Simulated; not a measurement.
# Te2AgSb, a composed functional: a self-consistent calculation at fixed positions

Program: an electronic-structure code (development build), plane waves with its own PAW datasets. The cell is strained, with displaced atoms. It was generated, and needn't be a real material.

## Input

Lengths are in Å, energies in eV and positions fractional. Keys for the starting density, mixing and convergence are left out.

```yaml
crystal:
  lattice:
    - [4.320811, 0.000917, 0.000396]
    - [-2.159611, 3.742295, -0.000358]
    - [-2.159494, 1.246825, 7.055626]
  atoms:
    - { symbol: Te, position: [0.259483, 0.747302, 0.752345] }
    - { symbol: Te, position: [0.742041, 0.232324, 0.250662] }
    - { symbol: Ag, position: [0.482051, 0.492382, 0.492241] }
    - { symbol: Sb, position: [0.97043, 0.983849, 0.013927] }
kpoints:
  mp_grid: { grid: [3, 3, 2], shift: [0, 0, 0] }
magnetization:
  spin_polarized: false
scf:
  occupations: { method: fermi_dirac }
hamiltonian:
  pseudopotentials: { kind: paw }
  xc: { preset: r2scan0, exx: 0.327 }
basis:
  ecutwfc: 500
```

## Result

The hybrid ran on the mesh above. Its free energy and density were then corrected to a 5×5×3 mesh, by adding the change that an r2SCAN run showed between the two meshes.

- Free energy: -28092.2447 eV per cell, -7023.0612 eV per atom (its zero depends on the PAW datasets)
- Valence electrons: 66
- k-points at the start of the run: 10
- Spin: not polarised

Electrons near each atom are the smooth valence density's integral over a sphere (radii in Å: Te 1.40, Ag 1.40, Sb 1.40). The spheres may overlap, only waves up to 11 Å⁻¹ are summed, and the values aren't ionic charges.

| Atom | Electrons |
|---|---|
| Te 1 | 14.09 |
| Te 2 | 14.14 |
| Ag 3 | 17.92 |
| Sb 4 | 12.87 |

Long-wave Fourier components of the smooth valence density, as the integral over the cell of the density times exp(-iG·r), in electrons:

| h k l | d, Å | Re | Im |
|---|---|---|---|
| 0 0 1 | 7.056 | -4.10 | -1.98 |
| 1 0 0 | 3.686 | -5.45 | 0.21 |
| 0 1 0 | 3.686 | -3.17 | 0.40 |
| 1 -1 -1 | 3.684 | -4.27 | 1.44 |
| 1 0 -1 | 3.529 | 2.22 | 3.47 |
| 0 1 1 | 3.529 | 2.58 | 0.34 |
| 0 0 2 | 3.528 | 2.38 | 0.06 |
| 1 -1 0 | 3.528 | 2.58 | 3.22 |
| 1 0 1 | 3.056 | 40.5 | 2.67 |
| 0 1 -1 | 3.056 | 40.6 | 3.05 |
| 1 -1 -2 | 3.055 | 40.5 | 0.91 |
| 0 1 2 | 2.804 | -4.68 | -2.41 |
| 1 0 -2 | 2.804 | -3.52 | 2.74 |
| 1 -1 1 | 2.804 | -3.91 | -1.40 |

This state isn't known to be the ground state.
